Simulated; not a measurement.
# S8Mg2Nb4, PBE: a self-consistent calculation at fixed positions

Program: an electronic-structure code (development build), plane waves with its own PAW datasets. The cell is a known structure type with other elements put in, then strained and with its atoms displaced. It was generated, and needn't be a real material.

## Input

Lengths are in Å, energies in eV and positions fractional. Keys for the starting density, mixing and convergence are left out.

```yaml
crystal:
  lattice:
    - [0.080001, 5.178817, 4.968264]
    - [5.28307, 0.033396, 5.014868]
    - [5.415561, 5.357913, -0.099095]
  atoms:
    - { symbol: S, position: [0.373099, 0.432155, 0.351547] }
    - { symbol: S, position: [0.367889, 0.930474, 0.844116] }
    - { symbol: S, position: [0.344993, 0.392366, 0.8383] }
    - { symbol: S, position: [0.869131, 0.379989, 0.893459] }
    - { symbol: S, position: [0.899361, 0.340271, 0.366635] }
    - { symbol: S, position: [0.876015, 0.907065, 0.836306] }
    - { symbol: S, position: [0.341193, 0.925341, 0.361452] }
    - { symbol: S, position: [0.831439, 0.85934, 0.405525] }
    - { symbol: Mg, position: [0.002792, 0.001993, 0.005983] }
    - { symbol: Mg, position: [0.251873, 0.288802, 0.225177] }
    - { symbol: Nb, position: [0.640251, 0.585923, 0.62238] }
    - { symbol: Nb, position: [0.125696, 0.61922, 0.664545] }
    - { symbol: Nb, position: [0.619923, 0.633314, 0.155048] }
    - { symbol: Nb, position: [0.602192, 0.13798, 0.604732] }
kpoints:
  mp_grid: { grid: [3, 3, 3], shift: [0.0, 0.0, 0.5] }
magnetization:
  spin_polarized: false
scf:
  occupations: { method: fermi_dirac }
  lower_state_search: "off"
hamiltonian:
  pseudopotentials: { kind: paw }
  xc: pbe
basis:
  ecutwfc: 420
```

## Result

- Free energy: -29282.5915 eV per cell, -2091.6137 eV per atom (its zero depends on the PAW datasets)
- Energy extrapolated to zero smearing: -29282.4302 eV per cell
- Valence electrons: 120
- k-points at the start of the run: 14
- Spin: not polarised

Electrons near each atom are the smooth valence density's integral over a sphere (radii in Å: S 1.32, Mg 1.40, Nb 1.40). The spheres may overlap, only waves up to 11 Å⁻¹ are summed, and the values aren't ionic charges.

| Atom | Electrons |
|---|---|
| S 1 | 5.60 |
| S 2 | 5.58 |
| S 3 | 5.87 |
| S 4 | 5.47 |
| S 5 | 5.53 |
| S 6 | 5.45 |
| S 7 | 5.39 |
| S 8 | 5.49 |
| Mg 9 | 9.47 |
| Mg 10 | 9.70 |
| Nb 11 | 11.17 |
| Nb 12 | 11.57 |
| Nb 13 | 11.22 |
| Nb 14 | 11.41 |

Long-wave Fourier components of the smooth valence density, as its integral over the cell times exp(-iG·r), in electrons:

| h k l | d, Å | Re | Im |
|---|---|---|---|
| 0 0 1 | 6.157 | -7.39 | 6.78 |
| 1 1 1 | 5.999 | -10.5 | -5.90 |
| 0 1 0 | 5.958 | -8.96 | 2.06 |
| 1 0 0 | 5.884 | -5.82 | 4.25 |
| 0 1 1 | 5.306 | 1.16 | 0.50 |
| 1 0 1 | 5.247 | 6.27 | -1.57 |
| 1 1 0 | 5.040 | -0.43 | 1.38 |
| 1 1 2 | 3.808 | 15.4 | -2.13 |
| 0 1 -1 | 3.687 | 13.7 | -1.30 |
| 1 0 -1 | 3.671 | 15.8 | -6.28 |
| 1 -1 0 | 3.658 | 15.2 | -0.34 |
| 1 2 1 | 3.637 | 15.2 | -5.54 |
| 2 1 1 | 3.585 | 13.9 | 5.39 |
| 0 1 2 | 3.234 | 20.7 | 13.0 |

This state isn't known to be the ground state.
